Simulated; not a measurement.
# Si3Nb4Ir4, PBE: a self-consistent calculation at fixed positions

Program: an electronic-structure code (development build), plane waves with its own PAW datasets. The cell is a crystal's, with a point defect. It was generated, and needn't be a real material.

## Input

Lengths are in Å, energies in eV and positions fractional. Keys for the starting density, mixing and convergence are left out.

```yaml
crystal:
  lattice:
    - [6.622237, -0.146727, 0.080393]
    - [-0.086827, 3.784615, 0.064836]
    - [0.091228, 0.12433, 7.405774]
  atoms:
    - { symbol: Si, position: [0.765947, 0.241728, 0.39546] }
    - { symbol: Si, position: [0.237105, 0.259685, 0.120199] }
    - { symbol: Si, position: [0.288372, 0.748329, 0.637065] }
    - { symbol: Nb, position: [0.977938, 0.283005, 0.679326] }
    - { symbol: Nb, position: [0.523479, 0.719047, 0.169312] }
    - { symbol: Nb, position: [0.468368, 0.281524, 0.818691] }
    - { symbol: Nb, position: [0.022462, 0.759821, 0.321241] }
    - { symbol: Ir, position: [0.347466, 0.208697, 0.443043] }
    - { symbol: Ir, position: [0.151642, 0.733296, 0.946975] }
    - { symbol: Ir, position: [0.832476, 0.264386, 0.065636] }
    - { symbol: Ir, position: [0.64422, 0.739464, 0.565833] }
kpoints:
  mp_grid: { grid: [3, 5, 3], shift: [0.0, 0.0, 0.5] }
magnetization:
  spin_polarized: false
scf:
  occupations: { method: fermi_dirac }
  lower_state_search: "off"
hamiltonian:
  pseudopotentials: { kind: paw }
  xc: pbe
basis:
  ecutwfc: 420
```

## Result

- Free energy: -67862.6118 eV per cell, -6169.3283 eV per atom (its zero depends on the PAW datasets)
- Energy extrapolated to zero smearing: -67862.4699 eV per cell
- Valence electrons: 132
- k-points at the start of the run: 23
- Spin: not polarised

Electrons near each atom are the smooth valence density's integral over a sphere (radii in Å: Si 1.40, Nb 1.40, Ir 1.40). The spheres may overlap, only waves up to 11 Å⁻¹ are summed, and the values aren't ionic charges.

| Atom | Electrons |
|---|---|
| Si 1 | 4.05 |
| Si 2 | 4.11 |
| Si 3 | 4.29 |
| Nb 4 | 11.15 |
| Nb 5 | 11.16 |
| Nb 6 | 11.26 |
| Nb 7 | 11.30 |
| Ir 8 | 16.21 |
| Ir 9 | 16.21 |
| Ir 10 | 15.88 |
| Ir 11 | 16.18 |

Long-wave Fourier components of the smooth valence density, as its integral over the cell times exp(-iG·r), in electrons:

| h k l | d, Å | Re | Im |
|---|---|---|---|
| 0 0 1 | 7.401 | -1.71 | -1.65 |
| 1 0 0 | 6.615 | -1.80 | -3.22 |
| 1 0 1 | 4.996 | 14.4 | -3.11 |
| 1 0 -1 | 4.871 | 9.61 | 0.49 |
| 0 1 0 | 3.780 | -4.63 | -1.19 |
| 0 0 2 | 3.700 | 14.5 | -4.79 |
| 0 1 1 | 3.415 | 2.59 | -3.48 |
| 1 -1 0 | 3.349 | -2.45 | -2.61 |
| 0 1 -1 | 3.320 | -12.4 | 2.98 |
| 2 0 0 | 3.308 | 8.78 | 0.27 |
| 1 0 2 | 3.265 | 22.8 | 1.23 |
| 1 1 0 | 3.219 | 1.28 | -2.90 |
| 1 0 -2 | 3.195 | -24.7 | -2.49 |
| 1 -1 -1 | 3.071 | -22.3 | 1.84 |

This state isn't known to be the ground state.
